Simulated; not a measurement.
# Fe2, PBE: a self-consistent calculation at fixed positions

Program: an electronic-structure code (development build), plane waves with its own PAW datasets. The cell is a known structure type with other elements put in, at an estimated volume. It was generated, and needn't be a real material.

## Input

Lengths are in Å, energies in eV and positions fractional. Keys for the starting density, mixing and convergence are left out.

```yaml
crystal:
  lattice:
    - [0.0, 1.756245, 1.756245]
    - [1.756245, 0.0, 1.756245]
    - [3.51249, 3.51249, 0.0]
  atoms:
    - { symbol: Fe, position: [0.0, 0.0, 0.0], spin: 3.39, spin_axis: [0.05422, -0.64994, 0.75805] }
    - { symbol: Fe, position: [0.0, 0.0, 0.5], spin: 3.39, spin_axis: [0.15643, 0.97393, 0.16426] }
kpoints:
  mp_grid: { grid: [9, 9, 5], shift: [0.5, 0.5, 0.5] }
magnetization:
  noncollinear: true
  spin_orbit: false
scf:
  occupations: { method: fermi_dirac }
hamiltonian:
  pseudopotentials: { kind: paw }
  xc: pbe
basis:
  ecutwfc: 420
```

## Result

The moments were held by a constraint that the input above leaves out: spin_locking {"lock_directions": true}.

- Free energy: -8960.7272 eV per cell, -4480.3636 eV per atom (its zero depends on the PAW datasets)
- Energy extrapolated to zero smearing: -8960.6714 eV per cell
- Valence electrons: 32
- k-points at the start of the run: 115
- Spin: spinor wavefunctions
- Total spin moment of the cell: about (0.3, 0.4, 1.2) μB

Electrons near each atom are the smooth valence density's integral over a sphere (radii in Å: Fe 1.40). The spheres may overlap, only waves up to 11 Å⁻¹ are summed, and the values aren't ionic charges. The spin moments are the program's own, under a smooth weight round each atom that overlaps its neighbours', so an atom can show some of a neighbour's spin and they needn't add up to the total.

| Atom | Electrons | Spin moment (x, y, z), μB |
|---|---|---|
| Fe 1 | 16.22 | 0.07, -0.78, 0.94 |
| Fe 2 | 16.22 | 0.20, 1.19, 0.22 |

Long-wave Fourier components of the smooth valence density, as its integral over the cell times exp(-iG·r), in electrons:

| h k l | d, Å | Re | Im |
|---|---|---|---|
| 0 0 2 | 2.028 | 16.9 | 0.00 |
| 0 1 0 | 2.028 | 16.9 | 0.00 |
| 1 0 0 | 2.028 | 16.9 | 0.00 |
| 1 1 2 | 2.028 | 16.9 | 0.00 |
| 0 1 2 | 1.756 | 14.5 | 0.00 |
| 1 0 2 | 1.756 | 14.5 | 0.00 |
| 1 1 0 | 1.756 | 14.5 | 0.00 |
| 0 1 -2 | 1.242 | 8.54 | 0.00 |
| 1 0 -2 | 1.242 | 8.54 | 0.00 |
| 1 1 4 | 1.242 | 8.54 | 0.00 |
| 1 2 2 | 1.242 | 8.52 | 0.00 |
| 1 -1 0 | 1.242 | 8.52 | 0.00 |
| 2 1 2 | 1.242 | 8.52 | 0.00 |
| 0 1 4 | 1.059 | 5.82 | 0.00 |
